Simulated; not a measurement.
# Fe2Cr4O8, r2SCAN: a self-consistent calculation at fixed positions

Program: an electronic-structure code (development build), plane waves with its own PAW datasets. The cell is a slab in vacuum. It was generated, and needn't be a real material.

## Input

Lengths are in Å, energies in eV and positions fractional. Keys for the starting density, mixing and convergence are left out.

```yaml
crystal:
  lattice:
    - [5.902068, 0.0, 0.0]
    - [-2.918621, 4.995485, 0.0]
    - [0.0, 0.0, 21.35315999]
  atoms:
    - { symbol: Fe, position: [0.034596, 0.970671, 0.39806755] }
    - { symbol: Fe, position: [0.353703, 0.621358, 0.45128318] }
    - { symbol: Cr, position: [0.862824, 0.655656, 0.52288335] }
    - { symbol: Cr, position: [0.677623, 0.291759, 0.41520388] }
    - { symbol: Cr, position: [0.848951, 0.126587, 0.54053908] }
    - { symbol: Cr, position: [0.326775, 0.171899, 0.53328832] }
    - { symbol: O, position: [0.55487, 0.992806, 0.48375988] }
    - { symbol: O, position: [0.996057, 0.936085, 0.4709236] }
    - { symbol: O, position: [0.579621, 0.471514, 0.46638692] }
    - { symbol: O, position: [0.793242, 0.841801, 0.5819306] }
    - { symbol: O, position: [0.660377, 0.290505, 0.58857442] }
    - { symbol: O, position: [0.240011, 0.299788, 0.60193245] }
    - { symbol: O, position: [0.006932, 0.498394, 0.47222917] }
    - { symbol: O, position: [0.232426, 0.914967, 0.59844757] }
kpoints:
  mp_grid: { grid: [4, 4, 1], shift: [0.5, 0.5, 0.0] }
magnetization:
  spin_polarized: false
scf:
  occupations: { method: fermi_dirac }
  lower_state_search: "off"
hamiltonian:
  pseudopotentials: { kind: paw }
  xc: r2scan
efield:
  axis: 3
  dipole_correction: true
basis:
  ecutwfc: 500
```

## Result

- Free energy: -27031.3014 eV per cell, -1930.8072 eV per atom (its zero depends on the PAW datasets)
- Energy extrapolated to zero smearing: -27030.9142 eV per cell
- Valence electrons: 136
- k-points at the start of the run: 8
- Spin: not polarised

Electrons near each atom are the smooth valence density's integral over a sphere (radii in Å: Fe 1.40, Cr 1.40, O 0.95). The spheres may overlap, only waves up to 11 Å⁻¹ are summed, and the values aren't ionic charges.

| Atom | Electrons |
|---|---|
| Fe 1 | 16.32 |
| Fe 2 | 15.80 |
| Cr 3 | 14.62 |
| Cr 4 | 13.47 |
| Cr 5 | 13.92 |
| Cr 6 | 13.90 |
| O 7 | 5.67 |
| O 8 | 5.97 |
| O 9 | 5.82 |
| O 10 | 5.65 |
| O 11 | 5.47 |
| O 12 | 5.41 |
| O 13 | 5.74 |
| O 14 | 5.38 |

Long-wave Fourier components of the smooth valence density, as its integral over the cell times exp(-iG·r), in electrons:

| h k l | d, Å | Re | Im |
|---|---|---|---|
| 0 0 1 | 21.353 | -124 | -3.66 |
| 0 0 2 | 10.677 | 91.5 | 5.78 |
| 0 0 3 | 7.118 | -50.3 | -5.70 |
| 0 0 4 | 5.338 | 12.9 | 3.76 |
| 1 0 0 | 5.096 | 9.40 | 7.82 |
| 1 -1 0 | 5.067 | 13.1 | -17.1 |
| 0 1 0 | 4.995 | 11.9 | -9.81 |
| 1 0 1 | 4.957 | -6.89 | -9.81 |
| 1 0 -1 | 4.957 | -8.40 | -5.95 |
| 1 -1 1 | 4.930 | -11.0 | 15.1 |
| 1 -1 -1 | 4.930 | -10.8 | 14.0 |
| 0 1 1 | 4.864 | -5.41 | 9.76 |
| 0 1 -1 | 4.864 | -12.8 | 6.31 |
| 1 0 2 | 4.599 | 3.22 | 9.48 |

This state isn't known to be the ground state.
